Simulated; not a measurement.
# Br3SmK, LDA: a self-consistent calculation at fixed positions

Program: an electronic-structure code (development build), plane waves with its own PAW datasets. The cell is a known structure type with other elements put in, at an estimated volume. It was generated, and needn't be a real material.

## Input

Lengths are in Å, energies in eV and positions fractional. Keys for the starting density, mixing and convergence are left out.

```yaml
crystal:
  lattice:
    - [5.7139506, 0.0, 0.0]
    - [0.0, 5.7139506, 0.0]
    - [0.0, 0.0, 5.7139506]
  atoms:
    - { symbol: Br, position: [0.0, 0.5, 0.5] }
    - { symbol: Br, position: [0.5, 0.0, 0.5] }
    - { symbol: Br, position: [0.5, 0.5, 0.0] }
    - { symbol: Sm, position: [0.5, 0.5, 0.5] }
    - { symbol: K, position: [0.0, 0.0, 0.0] }
kpoints:
  mp_grid: { grid: [3, 3, 3], shift: [0.0, 0.0, 0.0] }
magnetization:
  spin_polarized: false
scf:
  occupations: { method: fermi_dirac, width: 0.0113 }
  lower_state_search: "off"
hamiltonian:
  pseudopotentials: { kind: paw }
  xc: lda
basis:
  ecutwfc: 420
```

## Result

- Free energy: -17629.7393 eV per cell, -3525.9479 eV per atom (its zero depends on the PAW datasets)
- Energy extrapolated to zero smearing: -17629.7150 eV per cell
- Valence electrons: 46
- k-points at the start of the run: 4
- Spin: not polarised

Electrons near each atom are the smooth valence density's integral over a sphere (radii in Å: Br 1.40, Sm 1.40, K 1.40). The spheres may overlap, only waves up to 11 Å⁻¹ are summed, and the values aren't ionic charges.

| Atom | Electrons |
|---|---|
| Br 1 | 6.11 |
| Br 2 | 6.11 |
| Br 3 | 6.11 |
| Sm 4 | 13.81 |
| K 5 | 7.75 |

Long-wave Fourier components of the smooth valence density, as its integral over the cell times exp(-iG·r), in electrons:

| h k l | d, Å | Re | Im |
|---|---|---|---|
| 0 0 1 | 5.714 | -11.4 | 0.00 |
| 0 1 0 | 5.714 | -11.4 | 0.00 |
| 1 0 0 | 5.714 | -11.4 | 0.00 |
| 0 1 1 | 4.040 | 12.8 | 0.00 |
| 0 1 -1 | 4.040 | 12.8 | 0.00 |
| 1 0 1 | 4.040 | 12.8 | 0.00 |
| 1 0 -1 | 4.040 | 12.8 | 0.00 |
| 1 1 0 | 4.040 | 12.8 | 0.00 |
| 1 -1 0 | 4.040 | 12.8 | 0.00 |
| 1 1 1 | 3.299 | 6.02 | 0.00 |
| 1 1 -1 | 3.299 | 6.02 | 0.00 |
| 1 -1 1 | 3.299 | 6.02 | 0.00 |
| 1 -1 -1 | 3.299 | 6.02 | 0.00 |
| 0 0 2 | 2.857 | 21.0 | 0.00 |

This state isn't known to be the ground state.
